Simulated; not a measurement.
# Pr4Si2Zn10, r2SCAN: a self-consistent calculation at fixed positions

Program: an electronic-structure code (development build), plane waves with its own PAW datasets. The cell is a known structure type with other elements put in, at an estimated volume. It was generated, and needn't be a real material.

## Input

Lengths are in Å, energies in eV and positions fractional. Keys for the starting density, mixing and convergence are left out.

```yaml
crystal:
  lattice:
    - [4.35749, 0.0, 0.0]
    - [2.178745, -8.06344, 0.0]
    - [0.0, 0.0, -8.835221]
  atoms:
    - { symbol: Pr, position: [0.79501, 0.40998, 0.75] }
    - { symbol: Pr, position: [0.20499, 0.59002, 0.25] }
    - { symbol: Pr, position: [0.0, 0.0, 0.0] }
    - { symbol: Pr, position: [0.0, 0.0, 0.5] }
    - { symbol: Si, position: [0.44456, 0.11088, 0.75] }
    - { symbol: Si, position: [0.55544, 0.88912, 0.25] }
    - { symbol: Zn, position: [0.18568, 0.62864, 0.89143] }
    - { symbol: Zn, position: [0.81432, 0.37136, 0.39143] }
    - { symbol: Zn, position: [0.81432, 0.37136, 0.10857] }
    - { symbol: Zn, position: [0.18568, 0.62864, 0.60857] }
    - { symbol: Zn, position: [0.34375, 0.3125, 0.98334] }
    - { symbol: Zn, position: [0.65625, 0.6875, 0.48334] }
    - { symbol: Zn, position: [0.65625, 0.6875, 0.01666] }
    - { symbol: Zn, position: [0.34375, 0.3125, 0.51666] }
    - { symbol: Zn, position: [0.6043, 0.7914, 0.75] }
    - { symbol: Zn, position: [0.3957, 0.2086, 0.25] }
kpoints:
  mp_grid: { grid: [4, 3, 2], shift: [0.5, 0.5, 0.5] }
magnetization:
  spin_polarized: false
scf:
  occupations: { method: gaussian, width: 0.0279 }
  lower_state_search: standard
hamiltonian:
  pseudopotentials: { kind: paw }
  xc: r2scan
basis:
  ecutwfc: 500
```

## Result

- Free energy: -62330.9454 eV per cell, -3895.6841 eV per atom (its zero depends on the PAW datasets)
- Energy extrapolated to zero smearing: -62330.9287 eV per cell
- Valence electrons: 180
- k-points at the start of the run: 6
- Spin: not polarised

Electrons near each atom are the smooth valence density's integral over a sphere (radii in Å: Pr 1.40, Si 1.40, Zn 1.40). The spheres may overlap, only waves up to 11 Å⁻¹ are summed, and the values aren't ionic charges.

| Atom | Electrons |
|---|---|
| Pr 1 | 10.45 |
| Pr 2 | 10.45 |
| Pr 3 | 10.33 |
| Pr 4 | 10.33 |
| Si 5 | 3.24 |
| Si 6 | 3.24 |
| Zn 7 | 11.50 |
| Zn 8 | 11.50 |
| Zn 9 | 11.50 |
| Zn 10 | 11.50 |
| Zn 11 | 11.50 |
| Zn 12 | 11.50 |
| Zn 13 | 11.50 |
| Zn 14 | 11.50 |
| Zn 15 | 11.34 |
| Zn 16 | 11.34 |

Long-wave Fourier components of the smooth valence density, as its integral over the cell times exp(-iG·r), in electrons:

| h k l | d, Å | Re | Im |
|---|---|---|---|
| 0 1 0 | 8.063 | -34.2 | 0.00 |
| 0 1 1 | 5.956 | -21.7 | 0.00 |
| 0 1 -1 | 5.956 | 21.7 | 0.00 |
| 0 0 2 | 4.418 | 22.8 | 0.00 |
| 1 0 0 | 4.207 | -5.35 | 0.00 |
| 1 1 0 | 4.207 | -5.36 | 0.00 |
| 0 2 0 | 4.032 | -23.2 | 0.00 |
| 0 1 2 | 3.874 | 0.14 | 0.00 |
| 0 1 -2 | 3.874 | 0.14 | 0.00 |
| 1 0 1 | 3.798 | 0.87 | 0.00 |
| 1 0 -1 | 3.798 | -0.87 | 0.00 |
| 1 1 1 | 3.798 | -0.87 | 0.00 |
| 1 1 -1 | 3.798 | 0.87 | 0.00 |
| 0 2 1 | 3.668 | 2.19 | 0.00 |

This state isn't known to be the ground state.
